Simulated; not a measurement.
# Si2EuAu2, r2SCAN: a self-consistent calculation at fixed positions

Program: an electronic-structure code (development build), plane waves with its own PAW datasets. The cell is strained, with displaced atoms. It was generated, and needn't be a real material.

## Input

Lengths are in Å, energies in eV and positions fractional. Keys for the starting density, mixing and convergence are left out.

```yaml
crystal:
  lattice:
    - [-0.004328, 4.41879, 0.004007]
    - [4.379562, -0.004328, 0.043736]
    - [2.136872, 2.202582, -4.975377]
  atoms:
    - { symbol: Si, position: [0.348151, 0.341056, 0.301315] }
    - { symbol: Si, position: [0.65306, 0.65383, 0.738559] }
    - { symbol: Eu, position: [0.94883, 0.985506, 0.983676] }
    - { symbol: Au, position: [0.781182, 0.213185, 0.508253] }
    - { symbol: Au, position: [0.220446, 0.810666, 0.48034] }
kpoints:
  mp_grid: { grid: [5, 5, 4], shift: [0.0, 0.0, 0.5] }
magnetization:
  spin_polarized: false
scf:
  occupations: { method: gaussian, width: 0.1626 }
  lower_state_search: standard
hamiltonian:
  pseudopotentials: { kind: paw }
  xc: r2scan
basis:
  ecutwfc: 500
```

## Result

- Free energy: -36378.7039 eV per cell, -7275.7408 eV per atom (its zero depends on the PAW datasets)
- Energy extrapolated to zero smearing: -36378.6722 eV per cell
- Valence electrons: 63
- k-points at the start of the run: 50
- Spin: not polarised

Electrons near each atom are the smooth valence density's integral over a sphere (radii in Å: Si 1.40, Eu 1.40, Au 1.40). The spheres may overlap, only waves up to 11 Å⁻¹ are summed, and the values aren't ionic charges.

| Atom | Electrons |
|---|---|
| Si 1 | 3.97 |
| Si 2 | 3.67 |
| Eu 3 | 14.71 |
| Au 4 | 18.31 |
| Au 5 | 18.35 |

Long-wave Fourier components of the smooth valence density, as its integral over the cell times exp(-iG·r), in electrons:

| h k l | d, Å | Re | Im |
|---|---|---|---|
| 0 0 1 | 4.998 | -19.1 | 0.37 |
| 1 0 0 | 4.044 | 14.5 | 3.80 |
| 0 1 0 | 4.041 | 18.3 | 0.42 |
| 1 0 1 | 4.039 | 0.23 | 5.07 |
| 0 1 1 | 3.982 | 2.68 | 2.85 |
| 1 -1 0 | 3.114 | -9.24 | 0.72 |
| 1 1 1 | 3.107 | -13.3 | 5.71 |
| 0 1 -1 | 2.678 | 1.86 | 0.99 |
| 1 0 -1 | 2.663 | 7.46 | 2.10 |
| 1 -1 1 | 2.658 | 25.0 | 4.67 |
| 1 0 2 | 2.658 | 15.9 | 4.49 |
| 1 1 0 | 2.658 | 27.9 | 1.75 |
| 1 -1 -1 | 2.627 | 26.9 | 1.68 |
| 0 1 2 | 2.626 | 11.7 | 2.20 |

This state isn't known to be the ground state.
